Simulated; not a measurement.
# Si2Ag2GdSr2N4H8, PBE: a self-consistent calculation at fixed positions

Program: an electronic-structure code (development build), plane waves with its own PAW datasets. The cell is a stack of two films. It was generated, and needn't be a real material.

## Input

Lengths are in Å, energies in eV and positions fractional. Keys for the starting density, mixing and convergence are left out.

```yaml
crystal:
  lattice:
    - [4.773541, -0.003397, 0.003707]
    - [-2.382582, -5.964191, 0.02344]
    - [0.007622, -0.042173, 9.79468]
  atoms:
    - { symbol: Si, position: [0.861813, 0.863072, 0.041823] }
    - { symbol: Si, position: [0.232799, 0.566221, 0.283013] }
    - { symbol: Ag, position: [0.818785, 0.769576, 0.24281] }
    - { symbol: Ag, position: [0.269772, 0.661889, 0.092842] }
    - { symbol: Gd, position: [0.550272, 0.215047, 0.166384] }
    - { symbol: Sr, position: [0.877662, 0.653457, 0.737695] }
    - { symbol: Sr, position: [0.180323, 0.251621, 0.884962] }
    - { symbol: "N", position: [0.679172, 0.283992, 0.883494] }
    - { symbol: "N", position: [0.782936, 0.466388, 0.441076] }
    - { symbol: "N", position: [0.361312, 0.645669, 0.745326] }
    - { symbol: "N", position: [0.073717, 0.049574, 0.598159] }
    - { symbol: H, position: [0.261196, 0.130984, 0.569945] }
    - { symbol: H, position: [0.385404, 0.664025, 0.623817] }
    - { symbol: H, position: [0.947979, 0.128539, 0.567094] }
    - { symbol: H, position: [0.431315, 0.783007, 0.802634] }
    - { symbol: H, position: [0.579601, 0.381602, 0.489011] }
    - { symbol: H, position: [0.604015, 0.104521, 0.821847] }
    - { symbol: H, position: [0.875794, 0.365786, 0.487428] }
    - { symbol: H, position: [0.461, 0.831371, 0.424983] }
kpoints:
  mp_grid: { grid: [4, 3, 2], shift: [0.5, 0.5, 0.5] }
magnetization:
  spin_polarized: false
scf:
  occupations: { method: fermi_dirac }
  lower_state_search: "off"
hamiltonian:
  pseudopotentials: { kind: paw }
  xc: pbe
basis:
  ecutwfc: 420
```

## Result

- Free energy: -34525.9192 eV per cell, -1817.1536 eV per atom (its zero depends on the PAW datasets)
- Energy extrapolated to zero smearing: -34525.4290 eV per cell
- Valence electrons: 112
- k-points at the start of the run: 12
- Spin: not polarised

Electrons near each atom are the smooth valence density's integral over a sphere (radii in Å: Si 1.40, Ag 1.40, Gd 1.40, Sr 1.40, N 1.02, H 0.66). The spheres may overlap, only waves up to 11 Å⁻¹ are summed, and the values aren't ionic charges.

| Atom | Electrons |
|---|---|
| Si 1 | 3.76 |
| Si 2 | 3.92 |
| Ag 3 | 18.33 |
| Ag 4 | 18.46 |
| Gd 5 | 15.72 |
| Sr 6 | 8.18 |
| Sr 7 | 8.24 |
| N 8 | 4.79 |
| N 9 | 5.15 |
| N 10 | 5.19 |
| N 11 | 5.35 |
| H 12 | 1.24 |
| H 13 | 0.70 |
| H 14 | 1.07 |
| H 15 | 1.01 |
| H 16 | 0.94 |
| H 17 | 0.69 |
| H 18 | 0.98 |
| H 19 | 0.51 |

Long-wave Fourier components of the smooth valence density, as its integral over the cell times exp(-iG·r), in electrons:

| h k l | d, Å | Re | Im |
|---|---|---|---|
| 0 0 1 | 9.794 | 23.8 | -20.1 |
| 0 1 0 | 5.966 | -11.8 | 14.4 |
| 0 1 1 | 5.114 | 8.89 | -0.41 |
| 0 1 -1 | 5.076 | -14.6 | 1.43 |
| 0 0 2 | 4.897 | -20.1 | -19.9 |
| 1 0 0 | 4.434 | -0.72 | 3.82 |
| 1 -1 0 | 4.430 | 0.86 | -10.1 |
| 1 0 1 | 4.046 | 0.81 | -3.32 |
| 1 -1 -1 | 4.039 | -3.36 | 3.53 |
| 1 -1 1 | 4.034 | -17.7 | 8.46 |
| 1 0 -1 | 4.032 | -20.0 | -19.6 |
| 0 1 2 | 3.801 | 12.4 | -17.8 |
| 0 1 -2 | 3.769 | -12.0 | -11.4 |
| 1 0 2 | 3.295 | -9.35 | -9.22 |

This state isn't known to be the ground state.
